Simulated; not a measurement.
# Te4CdAl2, PBE: a self-consistent calculation at fixed positions

Program: an electronic-structure code (development build), plane waves with its own PAW datasets. The cell is a slab in vacuum. It was generated, and needn't be a real material.

## Input

Lengths are in Å, energies in eV and positions fractional. Keys for the starting density, mixing and convergence are left out.

```yaml
crystal:
  lattice:
    - [7.310655, 0.0, 0.0]
    - [2.372438, 5.375096, 0.0]
    - [0.0, 0.0, 22.57032027]
  atoms:
    - { symbol: Te, position: [0.951552, 0.259462, 0.52419342] }
    - { symbol: Te, position: [0.367004, 0.569525, 0.46401793] }
    - { symbol: Te, position: [0.793905, 0.79851, 0.41209892] }
    - { symbol: Te, position: [0.588783, 0.959498, 0.58790108] }
    - { symbol: Cd, position: [0.116931, 0.978738, 0.435361] }
    - { symbol: Al, position: [0.682376, 0.658187, 0.50244171] }
    - { symbol: Al, position: [0.281457, 0.398871, 0.55441037] }
kpoints:
  mp_grid: { grid: [3, 4, 1], shift: [0.5, 0.5, 0.0] }
magnetization:
  spin_polarized: false
scf:
  occupations: { method: fermi_dirac }
hamiltonian:
  pseudopotentials: { kind: paw }
  xc: pbe
basis:
  ecutwfc: 420
efield:
  axis: 3
  dipole_correction: true
  amplitude: 0.037
```

## Result

- Free energy: -37248.1259 eV per cell, -5321.1608 eV per atom (its zero depends on the PAW datasets)
- Energy extrapolated to zero smearing: -37248.0716 eV per cell
- Valence electrons: 90
- k-points at the start of the run: 6
- Spin: not polarised

Electrons near each atom are the smooth valence density's integral over a sphere (radii in Å: Te 1.40, Cd 1.40, Al 1.40). The spheres may overlap, only waves up to 11 Å⁻¹ are summed, and the values aren't ionic charges.

| Atom | Electrons |
|---|---|
| Te 1 | 14.24 |
| Te 2 | 14.32 |
| Te 3 | 14.16 |
| Te 4 | 14.14 |
| Cd 5 | 18.87 |
| Al 6 | 2.38 |
| Al 7 | 1.85 |

Long-wave Fourier components of the smooth valence density, as the integral over the cell of the density times exp(-iG·r), in electrons:

| h k l | d, Å | Re | Im |
|---|---|---|---|
| 0 0 1 | 22.570 | -81.8 | -7.98 |
| 0 0 2 | 11.285 | 60.0 | 14.4 |
| 0 0 3 | 7.523 | -31.6 | -18.1 |
| 1 0 0 | 6.688 | 7.99 | 2.88 |
| 1 0 1 | 6.412 | -12.1 | -10.5 |
| 1 0 -1 | 6.412 | -4.38 | 8.58 |
| 1 0 2 | 5.754 | 16.4 | 11.6 |
| 1 0 -2 | 5.754 | 0.89 | -19.3 |
| 0 0 4 | 5.643 | 4.63 | 18.6 |
| 1 1 0 | 5.384 | 4.08 | -6.12 |
| 0 1 0 | 5.375 | 19.1 | 11.2 |
| 1 1 1 | 5.237 | -5.55 | -1.76 |
| 1 1 -1 | 5.237 | -6.85 | 15.8 |
| 0 1 1 | 5.229 | -6.16 | -8.43 |

This state isn't known to be the ground state.
